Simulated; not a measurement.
# I2Tm2O2, a composed functional: a self-consistent calculation at fixed positions

Program: an electronic-structure code (development build), plane waves with its own PAW datasets. The cell is a slab in vacuum. It was generated, and needn't be a real material.

## Input

Lengths are in Å, energies in eV and positions fractional. Keys for the starting density, mixing and convergence are left out.

```yaml
crystal:
  lattice:
    - [3.867818, 0.0, 0.0]
    - [-0.194808, 8.786472, 0.0]
    - [0.0, 0.0, 19.00001855]
  atoms:
    - { symbol: I, position: [0.463693, 0.667108, 0.53887945] }
    - { symbol: I, position: [0.024672, 0.317148, 0.45519644] }
    - { symbol: Tm, position: [0.480987, 0.126364, 0.55263202] }
    - { symbol: Tm, position: [0.943716, 0.869897, 0.44736799] }
    - { symbol: O, position: [0.989819, 0.998442, 0.54421976] }
    - { symbol: O, position: [0.533559, 0.001263, 0.44824978] }
kpoints:
  mp_grid: { grid: [5, 2, 1], shift: [0.5, 0.0, 0.0] }
magnetization:
  spin_polarized: false
scf:
  occupations: { method: fermi_dirac, width: 0.0972 }
  lower_state_search: "off"
hamiltonian:
  pseudopotentials: { kind: paw }
  xc: { exchange: { pbe: 0.8, rpw86: 0.2 }, correlation: vwn5 }
efield:
  axis: 3
  dipole_correction: true
basis:
  ecutwfc: 420
```

## Result

- Free energy: -42341.1662 eV per cell, -7056.8610 eV per atom (its zero depends on the PAW datasets)
- Energy extrapolated to zero smearing: -42340.7448 eV per cell
- Valence electrons: 92
- k-points at the start of the run: 6
- Spin: not polarised

Electrons near each atom are the smooth valence density's integral over a sphere (radii in Å: I 1.40, Tm 1.40, O 0.95). The spheres may overlap, only waves up to 11 Å⁻¹ are summed, and the values aren't ionic charges.

| Atom | Electrons |
|---|---|
| I 1 | 15.12 |
| I 2 | 15.11 |
| Tm 3 | 20.90 |
| Tm 4 | 21.08 |
| O 5 | 5.68 |
| O 6 | 5.69 |

Long-wave Fourier components of the smooth valence density, as its integral over the cell times exp(-iG·r), in electrons:

| h k l | d, Å | Re | Im |
|---|---|---|---|
| 0 0 1 | 19.000 | -86.7 | -0.89 |
| 0 0 2 | 9.500 | 72.0 | 1.51 |
| 0 1 0 | 8.787 | 27.2 | -0.33 |
| 0 1 1 | 7.975 | -23.0 | -0.08 |
| 0 1 -1 | 7.975 | -27.8 | 0.46 |
| 0 1 2 | 6.450 | 15.9 | 0.68 |
| 0 1 -2 | 6.450 | 24.7 | -0.28 |
| 0 0 3 | 6.333 | -50.9 | -1.67 |
| 0 1 3 | 5.138 | -7.10 | -1.31 |
| 0 1 -3 | 5.138 | -18.5 | -0.14 |
| 0 0 4 | 4.750 | 26.9 | 1.34 |
| 0 2 0 | 4.393 | -5.85 | -1.54 |
| 0 2 1 | 4.280 | 22.9 | 2.40 |
| 0 2 -1 | 4.280 | -11.6 | 0.72 |

This state isn't known to be the ground state.
